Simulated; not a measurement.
# Pd4Ca2, PBE with spin-orbit coupling: a self-consistent calculation at fixed positions

Program: an electronic-structure code (development build), plane waves with its own PAW datasets. The cell is a known structure type with other elements put in, then strained and with its atoms displaced. It was generated, and needn't be a real material.

## Input

Lengths are in Å, energies in eV and positions fractional. Keys for the starting density, mixing and convergence are left out.

```yaml
crystal:
  lattice:
    - [0.008386, 3.780219, 3.760112]
    - [3.754389, 0.014163, 3.754336]
    - [3.754212, 3.774265, 0.01434]
  atoms:
    - { symbol: Pd, position: [0.657599, 0.653145, 0.619605], spin: 1, spin_axis: [0.70522, 0.70899, 0.00269] }
    - { symbol: Pd, position: [0.122421, 0.609318, 0.619907], spin: 1, spin_axis: [0.70522, 0.70899, 0.00269] }
    - { symbol: Pd, position: [0.607115, 0.657648, 0.120687], spin: 1, spin_axis: [0.70522, 0.70899, 0.00269] }
    - { symbol: Pd, position: [0.583912, 0.168824, 0.603238], spin: 1, spin_axis: [0.70522, 0.70899, 0.00269] }
    - { symbol: Ca, position: [0.004329, 0.994404, 0.005778] }
    - { symbol: Ca, position: [0.260442, 0.267508, 0.214116] }
kpoints:
  mp_grid: { grid: [4, 4, 4], shift: [0.5, 0.5, 0.0] }
magnetization:
  noncollinear: true
  spin_orbit: true
scf:
  occupations: { method: fermi_dirac }
hamiltonian:
  pseudopotentials: { kind: paw_fr }
  xc: pbe
basis:
  ecutwfc: 420
```

## Result

- Free energy: -31536.3295 eV per cell, -5256.0549 eV per atom (its zero depends on the PAW datasets)
- Energy extrapolated to zero smearing: -31536.2826 eV per cell
- Valence electrons: 92
- k-points at the start of the run: 64
- Spin: spinor wavefunctions, with every site's spin moment under 0.01 μB

Electrons near each atom are the smooth valence density's integral over a sphere (radii in Å: Pd 1.40, Ca 1.40). The spheres may overlap, only waves up to 11 Å⁻¹ are summed, and the values aren't ionic charges.

| Atom | Electrons |
|---|---|
| Pd 1 | 17.56 |
| Pd 2 | 17.61 |
| Pd 3 | 17.49 |
| Pd 4 | 17.55 |
| Ca 5 | 8.57 |
| Ca 6 | 8.56 |

Long-wave Fourier components of the smooth valence density, as its integral over the cell times exp(-iG·r), in electrons:

| h k l | d, Å | Re | Im |
|---|---|---|---|
| 1 1 1 | 4.352 | -8.53 | -19.5 |
| 1 0 0 | 4.339 | -14.7 | 11.0 |
| 0 1 0 | 4.330 | -13.9 | 13.7 |
| 0 0 1 | 4.330 | -13.4 | 11.3 |
| 1 0 1 | 3.770 | 0.45 | -0.39 |
| 0 1 1 | 3.750 | 4.17 | -0.86 |
| 1 1 0 | 3.750 | -7.53 | 2.14 |
| 2 1 1 | 2.666 | 10.9 | 7.81 |
| 1 1 2 | 2.662 | 9.81 | 9.19 |
| 1 -1 0 | 2.656 | 10.9 | -1.59 |
| 1 2 1 | 2.655 | 10.8 | 6.34 |
| 0 1 -1 | 2.652 | 10.5 | 3.83 |
| 1 0 -1 | 2.649 | 9.38 | -3.33 |
| 2 1 2 | 2.276 | 13.0 | -21.4 |

This state isn't known to be the ground state.
